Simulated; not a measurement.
# Cd2Hg2S4Rb2, r2SCAN: a self-consistent calculation at fixed positions

Program: an electronic-structure code (development build), plane waves with its own PAW datasets. The cell is a known structure type with other elements put in, at an estimated volume. It was generated, and needn't be a real material.

## Input

Lengths are in Å, energies in eV and positions fractional. Keys for the starting density, mixing and convergence are left out.

```yaml
crystal:
  lattice:
    - [6.618734, 0.0, 0.0]
    - [3.309367, -7.065325, 0.0]
    - [0.0, 0.0, -6.069393]
  atoms:
    - { symbol: Cd, position: [0.75, 0.0, 0.5] }
    - { symbol: Cd, position: [0.25, 0.0, 0.5] }
    - { symbol: Hg, position: [0.5, 0.0, 0.0] }
    - { symbol: Hg, position: [0.0, 0.0, 0.0] }
    - { symbol: S, position: [0.6087, 0.7826, 0.7119] }
    - { symbol: S, position: [0.8913, 0.2174, 0.7119] }
    - { symbol: S, position: [0.3913, 0.2174, 0.2881] }
    - { symbol: S, position: [0.1087, 0.7826, 0.2881] }
    - { symbol: Rb, position: [0.25, 0.5, 0.7719] }
    - { symbol: Rb, position: [0.75, 0.5, 0.2281] }
kpoints:
  mp_grid: { grid: [3, 3, 3], shift: [0.0, 0.0, 0.0] }
magnetization:
  spin_polarized: false
scf:
  occupations: { method: fermi_dirac }
  lower_state_search: "off"
hamiltonian:
  pseudopotentials: { kind: paw }
  xc: r2scan
basis:
  ecutwfc: 500
```

## Result

- Free energy: -54375.9743 eV per cell, -5437.5974 eV per atom (its zero depends on the PAW datasets)
- Energy extrapolated to zero smearing: -54375.8798 eV per cell
- Valence electrons: 122
- k-points at the start of the run: 8
- Spin: not polarised

Electrons near each atom are the smooth valence density's integral over a sphere (radii in Å: Cd 1.40, Hg 1.40, S 1.32, Rb 1.40). The spheres may overlap, only waves up to 11 Å⁻¹ are summed, and the values aren't ionic charges.

| Atom | Electrons |
|---|---|
| Cd 1 | 18.72 |
| Cd 2 | 18.72 |
| Hg 3 | 18.78 |
| Hg 4 | 18.78 |
| S 5 | 5.39 |
| S 6 | 5.39 |
| S 7 | 5.39 |
| S 8 | 5.39 |
| Rb 9 | 7.44 |
| Rb 10 | 7.44 |

Long-wave Fourier components of the smooth valence density, as its integral over the cell times exp(-iG·r), in electrons:

| h k l | d, Å | Re | Im |
|---|---|---|---|
| 0 1 0 | 7.065 | 62.3 | 0.00 |
| 0 0 1 | 6.069 | -3.38 | 0.00 |
| 0 1 1 | 4.604 | -3.33 | 0.00 |
| 0 1 -1 | 4.604 | -3.33 | 0.00 |
| 1 0 1 | 4.265 | 1.48 | 0.00 |
| 1 0 -1 | 4.265 | -1.48 | 0.00 |
| 1 1 1 | 4.265 | -1.48 | 0.00 |
| 1 1 -1 | 4.265 | 1.48 | 0.00 |
| 0 2 0 | 3.533 | 55.3 | 0.00 |
| 2 1 0 | 3.309 | 20.0 | 0.00 |
| 1 2 1 | 3.244 | 19.3 | 0.00 |
| 1 2 -1 | 3.244 | -19.3 | 0.00 |
| 1 -1 1 | 3.244 | -19.3 | 0.00 |
| 1 -1 -1 | 3.244 | 19.3 | 0.00 |

This state isn't known to be the ground state.
